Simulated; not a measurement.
# BiRbF5, r2SCAN: a self-consistent calculation at fixed positions

Program: an electronic-structure code (development build), plane waves with its own PAW datasets. The cell is a crystal's, with a point defect. It was generated, and needn't be a real material.

## Input

Lengths are in Å, energies in eV and positions fractional. Keys for the starting density, mixing and convergence are left out.

```yaml
crystal:
  lattice:
    - [3.988465, 2.303214, 2.531772]
    - [-4.0567, 2.290797, 2.642341]
    - [-0.044871, -4.523974, 2.527755]
  atoms:
    - { symbol: Bi, position: [0.984618, 0.986001, 0.037046] }
    - { symbol: Rb, position: [0.509887, 0.507627, 0.511711] }
    - { symbol: F, position: [0.692386, 0.78345, 0.099523] }
    - { symbol: F, position: [0.094213, 0.689924, 0.782529] }
    - { symbol: F, position: [0.291007, 0.21399, 0.91176] }
    - { symbol: F, position: [0.904088, 0.29309, 0.218411] }
    - { symbol: F, position: [0.182907, 0.886331, 0.293141] }
kpoints:
  mp_grid: { grid: [4, 4, 4], shift: [0.0, 0.0, 0.5] }
magnetization:
  spin_polarized: false
scf:
  occupations: { method: fermi_dirac }
  lower_state_search: "off"
hamiltonian:
  pseudopotentials: { kind: paw }
  xc: r2scan
basis:
  ecutwfc: 500
```

## Result

- Free energy: -19737.4645 eV per cell, -2819.6378 eV per atom (its zero depends on the PAW datasets)
- Energy extrapolated to zero smearing: -19737.4063 eV per cell
- Valence electrons: 59
- k-points at the start of the run: 32
- Spin: not polarised

Electrons near each atom are the smooth valence density's integral over a sphere (radii in Å: Bi 1.40, Rb 1.40, F 0.96). The spheres may overlap, only waves up to 11 Å⁻¹ are summed, and the values aren't ionic charges.

| Atom | Electrons |
|---|---|
| Bi 1 | 13.94 |
| Rb 2 | 7.44 |
| F 3 | 6.83 |
| F 4 | 6.69 |
| F 5 | 6.69 |
| F 6 | 6.77 |
| F 7 | 6.91 |

Long-wave Fourier components of the smooth valence density, as its integral over the cell times exp(-iG·r), in electrons:

| h k l | d, Å | Re | Im |
|---|---|---|---|
| 0 1 0 | 5.234 | 8.27 | 5.40 |
| 1 0 0 | 5.115 | 14.3 | -4.71 |
| 0 0 1 | 5.060 | 16.3 | -8.63 |
| 1 -1 0 | 4.021 | 14.5 | -4.99 |
| 1 0 -1 | 3.964 | 5.03 | 6.15 |
| 0 1 -1 | 3.952 | 15.9 | 6.89 |
| 0 1 1 | 3.388 | 12.7 | -7.89 |
| 1 1 0 | 3.378 | 10.1 | -1.88 |
| 1 0 1 | 3.317 | 18.9 | -2.45 |
| 1 -1 -1 | 3.182 | 5.58 | 2.36 |
| 1 1 -1 | 3.139 | 6.44 | 8.88 |
| 1 -1 1 | 3.116 | 14.9 | 1.62 |
| 0 2 0 | 2.617 | -6.44 | 4.85 |
| 1 1 1 | 2.566 | -17.6 | -4.15 |

This state isn't known to be the ground state.
